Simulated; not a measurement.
# Pb4S4, revPBE with spin-orbit coupling: a self-consistent calculation at fixed positions

Program: an electronic-structure code (development build), plane waves with its own PAW datasets. The cell is a known structure type with other elements put in, at an estimated volume. It was generated, and needn't be a real material.

## Input

Lengths are in Å, energies in eV and positions fractional. Keys for the starting density, mixing and convergence are left out.

```yaml
crystal:
  lattice:
    - [5.032211, 0.0, 0.0]
    - [0.0, 5.410848, 0.0]
    - [1.917272, 0.0, 8.796329]
  atoms:
    - { symbol: Pb, position: [0.142, 0.397, 0.168] }
    - { symbol: Pb, position: [0.358, 0.897, 0.332] }
    - { symbol: Pb, position: [0.858, 0.603, 0.832] }
    - { symbol: Pb, position: [0.642, 0.103, 0.668] }
    - { symbol: S, position: [0.222, 0.044, 0.146] }
    - { symbol: S, position: [0.278, 0.544, 0.354] }
    - { symbol: S, position: [0.778, 0.956, 0.854] }
    - { symbol: S, position: [0.722, 0.456, 0.646] }
kpoints:
  mp_grid: { grid: [4, 4, 2], shift: [0.0, 0.0, 0.5] }
magnetization:
  noncollinear: true
  spin_orbit: true
scf:
  occupations: { method: fermi_dirac }
hamiltonian:
  pseudopotentials: { kind: paw_fr }
  xc: revpbe
basis:
  ecutwfc: 420
```

## Result

- Free energy: -51419.8473 eV per cell, -6427.4809 eV per atom (its zero depends on the PAW datasets)
- Energy extrapolated to zero smearing: -51419.8132 eV per cell
- Valence electrons: 80
- k-points at the start of the run: 12
- Spin: spinor wavefunctions, with every site's spin moment under 0.01 μB

Electrons near each atom are the smooth valence density's integral over a sphere (radii in Å: Pb 1.40, S 1.32). The spheres may overlap, only waves up to 11 Å⁻¹ are summed, and the values aren't ionic charges.

| Atom | Electrons |
|---|---|
| Pb 1 | 12.97 |
| Pb 2 | 12.97 |
| Pb 3 | 12.97 |
| Pb 4 | 12.97 |
| S 5 | 6.32 |
| S 6 | 6.32 |
| S 7 | 6.32 |
| S 8 | 6.32 |

Long-wave Fourier components of the smooth valence density, as its integral over the cell times exp(-iG·r), in electrons:

| h k l | d, Å | Re | Im |
|---|---|---|---|
| 1 0 1 | 4.744 | -26.9 | 0.00 |
| 0 1 1 | 4.609 | -6.37 | 0.00 |
| 0 1 -1 | 4.609 | -6.37 | 0.00 |
| 0 0 2 | 4.398 | -24.8 | 0.00 |
| 1 0 -1 | 3.949 | 51.3 | 0.00 |
| 1 1 0 | 3.639 | -15.9 | 0.00 |
| 1 -1 0 | 3.639 | -15.9 | 0.00 |
| 1 1 1 | 3.567 | -22.1 | 0.00 |
| 1 -1 1 | 3.567 | 22.1 | 0.00 |
| 0 1 2 | 3.413 | -20.8 | 0.00 |
| 0 1 -2 | 3.413 | 20.8 | 0.00 |
| 1 1 -1 | 3.190 | 1.52 | 0.00 |
| 1 -1 -1 | 3.190 | -1.52 | 0.00 |
| 1 1 2 | 3.050 | 13.3 | 0.00 |

This state isn't known to be the ground state.
